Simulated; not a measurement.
# Ti2O4, PBE +U: a self-consistent calculation at fixed positions

Program: an electronic-structure code (development build), plane waves with its own PAW datasets. The cell is strained, with displaced atoms. It was generated, and needn't be a real material.

## Input

Lengths are in Å, energies in eV and positions fractional. Keys for the starting density, mixing and convergence are left out.

```yaml
crystal:
  lattice:
    - [-1.89197408, 2.04416346, 4.76510731]
    - [1.85115804, -1.97372389, 4.72088584]
    - [1.90690571, 1.98865553, -4.73710925]
  atoms:
    - { symbol: Ti, position: [0.03508283, 0.01679742, 0.02784432] }
    - { symbol: Ti, position: [0.74189827, 0.2472587, 0.48043107] }
    - { symbol: O, position: [0.16681567, 0.18236927, 0.98555502] }
    - { symbol: O, position: [0.95573599, 0.4267296, 0.51273948] }
    - { symbol: O, position: [0.56596485, 0.04302494, 0.4733966] }
    - { symbol: O, position: [0.80474079, 0.81913492, 0.96924291] }
kpoints:
  mp_grid: { grid: [5, 5, 6], shift: [0.5, 0.0, 0.5] }
magnetization:
  spin_polarized: true
scf:
  occupations: { method: fermi_dirac, width: 0.0591 }
hamiltonian:
  pseudopotentials: { kind: paw }
  xc: pbe
  hubbard:
    projectors: all-electron-ortho-atomic
    sites: [{ species: Ti, l: d, u_eff: 1.17 }]
    double_counting: amf
basis:
  ecutwfc: 420
```

## Result

- Free energy: -7273.8863 eV per cell, -1212.3144 eV per atom (its zero depends on the PAW datasets)
- Energy extrapolated to zero smearing: -7273.8863 eV per cell
- Valence electrons: 48
- k-points at the start of the run: 75
- Spin: collinear, with every site's spin moment under 0.01 μB

Electrons near each atom are the smooth valence density's integral over a sphere (radii in Å: Ti 1.40, O 0.95). The spheres may overlap, only waves up to 11 Å⁻¹ are summed, and the values aren't ionic charges.

| Atom | Electrons |
|---|---|
| Ti 1 | 12.97 |
| Ti 2 | 12.45 |
| O 3 | 5.90 |
| O 4 | 5.87 |
| O 5 | 5.80 |
| O 6 | 5.85 |

Long-wave Fourier components of the smooth valence density, as its integral over the cell times exp(-iG·r), in electrons:

| h k l | d, Å | Re | Im |
|---|---|---|---|
| 1 1 -1 | 4.742 | 0.62 | -0.62 |
| 1 0 0 | 3.730 | 12.1 | 10.2 |
| 0 1 -1 | 3.692 | 13.4 | 12.8 |
| 1 0 -1 | 3.504 | 11.5 | -12.9 |
| 0 1 0 | 3.483 | 12.5 | -12.2 |
| 0 0 1 | 2.760 | -0.06 | -1.17 |
| 1 -1 0 | 2.739 | 0.05 | 1.20 |
| 2 1 -1 | 2.506 | -1.40 | -1.33 |
| 1 2 -2 | 2.471 | -2.70 | 2.63 |
| 2 1 -2 | 2.430 | -1.93 | -1.83 |
| 1 2 -1 | 2.409 | -0.95 | -2.29 |
| 1 1 0 | 2.389 | 0.89 | -2.09 |
| 2 0 -1 | 2.388 | 1.93 | -0.94 |
| 1 1 -2 | 2.382 | 3.22 | 0.21 |

This state isn't known to be the ground state.
